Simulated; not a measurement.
# Ba2YO6HF6MoNa, a composed functional: a self-consistent calculation at fixed positions

Program: an electronic-structure code (development build), plane waves with its own PAW datasets. The cell is a stack of two films. It was generated, and needn't be a real material.

## Input

Lengths are in Å, energies in eV and positions fractional. Keys for the starting density, mixing and convergence are left out.

```yaml
crystal:
  lattice:
    - [5.832601, 0.027077, 0.032082]
    - [-2.93975, -5.032545, -0.043143]
    - [0.056982, 0.055584, 10.498438]
  atoms:
    - { symbol: Ba, position: [0.384129, 0.596276, 0.050638] }
    - { symbol: Ba, position: [0.735306, 0.272611, 0.288837] }
    - { symbol: "Y", position: [0.061802, 0.946735, 0.160631] }
    - { symbol: O, position: [0.725689, 0.772893, 0.286379] }
    - { symbol: O, position: [0.884198, 0.116169, 0.05107] }
    - { symbol: O, position: [0.360467, 0.080913, 0.061192] }
    - { symbol: O, position: [0.221366, 0.771402, 0.279847] }
    - { symbol: O, position: [0.884139, 0.590086, 0.065843] }
    - { symbol: O, position: [0.208867, 0.245666, 0.299621] }
    - { symbol: H, position: [0.368262, 0.589552, 0.396904] }
    - { symbol: F, position: [0.824195, 0.755275, 0.644263] }
    - { symbol: F, position: [0.395228, 0.756917, 0.639567] }
    - { symbol: F, position: [0.575952, 0.151843, 0.925589] }
    - { symbol: F, position: [0.019272, 0.17157, 0.911328] }
    - { symbol: F, position: [0.008608, 0.542992, 0.938073] }
    - { symbol: F, position: [0.394258, 0.343884, 0.646712] }
    - { symbol: Mo, position: [0.554985, 0.63911, 0.552604], spin: 2.0 }
    - { symbol: Na, position: [0.241489, 0.966741, 0.788494] }
kpoints:
  mp_grid: { grid: [4, 4, 2], shift: [0.0, 0.5, 0.0] }
magnetization:
  spin_polarized: true
scf:
  occupations: { method: gaussian, width: 0.0587 }
hamiltonian:
  pseudopotentials: { kind: paw }
  xc:
    exchange: { pbe: { weight: 1.0, kappa: 0.546, mu: 0.1505 } }
    correlation: pbe
basis:
  ecutwfc: 420
```

## Result

- Free energy: -30111.9096 eV per cell, -1672.8839 eV per atom (its zero depends on the PAW datasets)
- Energy extrapolated to zero smearing: -30111.9028 eV per cell
- Valence electrons: 133
- k-points at the start of the run: 16
- Spin: collinear
- Total spin moment of the cell: about 3.0 μB

Electrons near each atom are the smooth valence density's integral over a sphere (radii in Å: Ba 1.40, Y 1.40, O 0.95, H 0.66, F 0.96, Mo 1.40, Na 1.40). The spheres may overlap, only waves up to 11 Å⁻¹ are summed, and the values aren't ionic charges. The spin moments are the program's own, from other spheres that don't overlap.

| Atom | Electrons | Spin moment, μB |
|---|---|---|
| Ba 1 | 7.38 | 0.00 |
| Ba 2 | 7.33 | -0.01 |
| Y 3 | 10.15 | 0.00 |
| O 4 | 5.45 | 0.23 |
| O 5 | 5.50 | -0.03 |
| O 6 | 5.60 | -0.21 |
| O 7 | 5.46 | 0.47 |
| O 8 | 5.52 | 0.03 |
| O 9 | 5.47 | 0.37 |
| H 10 | 0.52 | 0.06 |
| F 11 | 6.90 | 0.08 |
| F 12 | 6.90 | 0.10 |
| F 13 | 6.57 | -0.16 |
| F 14 | 6.59 | -0.04 |
| F 15 | 6.62 | 0.02 |
| F 16 | 6.78 | 0.07 |
| Mo 17 | 14.60 | 0.80 |
| Na 18 | 8.25 | 0.00 |

Long-wave Fourier components of the smooth valence density, as its integral over the cell times exp(-iG·r), in electrons:

| h k l | d, Å | Re | Im |
|---|---|---|---|
| 0 0 1 | 10.498 | 18.5 | -6.41 |
| 0 0 2 | 5.249 | 1.82 | -17.1 |
| 1 -1 0 | 5.063 | 12.7 | -4.95 |
| 1 0 0 | 5.023 | -2.40 | -8.55 |
| 0 1 0 | 5.019 | 4.88 | 10.6 |
| 1 -1 1 | 4.587 | -18.8 | -8.04 |
| 0 1 -1 | 4.547 | 16.4 | -15.2 |
| 1 0 1 | 4.538 | 28.2 | -15.9 |
| 1 -1 -1 | 4.534 | -18.9 | -9.85 |
| 1 0 -1 | 4.524 | 19.0 | 7.95 |
| 0 1 1 | 4.509 | 10.8 | -20.3 |
| 1 -1 2 | 3.671 | -3.56 | -7.24 |
| 0 1 -2 | 3.647 | -34.4 | -8.33 |
| 1 0 2 | 3.636 | -4.88 | 21.4 |

This state isn't known to be the ground state.
